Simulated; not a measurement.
# SmCuGa3, a composed functional +U: a self-consistent calculation at fixed positions

Program: an electronic-structure code (development build), plane waves with its own PAW datasets. The cell is strained, with displaced atoms. It was generated, and needn't be a real material.

## Input

Lengths are in Å, energies in eV and positions fractional. Keys for the starting density, mixing and convergence are left out.

```yaml
crystal:
  lattice:
    - [0.080208, 4.234143, 0.058981]
    - [4.340279, 0.080208, -0.022506]
    - [2.23891, 2.08205, -5.221703]
  atoms:
    - { symbol: Sm, position: [0.08668, 0.115873, 0.686569] }
    - { symbol: Cu, position: [0.505291, 0.545147, 0.931434] }
    - { symbol: Ga, position: [0.938581, 0.443934, 0.174469] }
    - { symbol: Ga, position: [0.396184, 0.92956, 0.143785] }
    - { symbol: Ga, position: [0.773378, 0.787735, 0.467625] }
kpoints:
  mp_grid: { grid: [5, 5, 4], shift: [0.0, 0.5, 0.0] }
magnetization:
  spin_polarized: false
scf:
  occupations: { method: gaussian, width: 0.0455 }
hamiltonian:
  pseudopotentials: { kind: paw }
  xc: { exchange: pbe, correlation: pbe }
  hubbard:
    projectors: all-electron-ortho-atomic
    sites: [{ species: Sm, l: f, u: 6.45, j: 0.58 }]
basis:
  ecutwfc: 420
```

## Result

- Free energy: -26215.4403 eV per cell, -5243.0881 eV per atom (its zero depends on the PAW datasets)
- Energy extrapolated to zero smearing: -26215.4389 eV per cell
- Valence electrons: 74
- k-points at the start of the run: 51
- Spin: not polarised

Electrons near each atom are the smooth valence density's integral over a sphere (radii in Å: Sm 1.40, Cu 1.40, Ga 1.40). The spheres may overlap, only waves up to 11 Å⁻¹ are summed, and the values aren't ionic charges.

| Atom | Electrons |
|---|---|
| Sm 1 | 13.83 |
| Cu 2 | 18.78 |
| Ga 3 | 12.15 |
| Ga 4 | 12.11 |
| Ga 5 | 12.16 |

Eigenvalues of the Hubbard occupation matrices (for one spin):

- Sm 1 4f: 0.00 0.00 0.00 0.00 0.97 0.97 0.98

Long-wave Fourier components of the smooth valence density, as its integral over the cell times exp(-iG·r), in electrons:

| h k l | d, Å | Re | Im |
|---|---|---|---|
| 0 0 1 | 5.238 | 11.8 | -2.28 |
| 0 1 1 | 4.024 | -11.2 | 0.10 |
| 0 1 0 | 3.992 | -5.26 | 8.20 |
| 1 0 0 | 3.962 | -3.92 | 2.76 |
| 1 0 1 | 3.885 | -14.9 | -9.97 |
| 1 1 1 | 3.087 | 12.9 | 7.29 |
| 1 -1 0 | 2.973 | 13.6 | 3.82 |
| 0 1 2 | 2.736 | -17.0 | 0.23 |
| 1 0 -1 | 2.732 | -21.2 | -6.62 |
| 0 1 -1 | 2.705 | -20.4 | -2.22 |
| 1 1 0 | 2.675 | -2.71 | -21.8 |
| 1 0 2 | 2.656 | -24.3 | -4.32 |
| 1 1 2 | 2.645 | -10.9 | 24.3 |
| 0 0 2 | 2.619 | 4.42 | -6.73 |

This state isn't known to be the ground state.
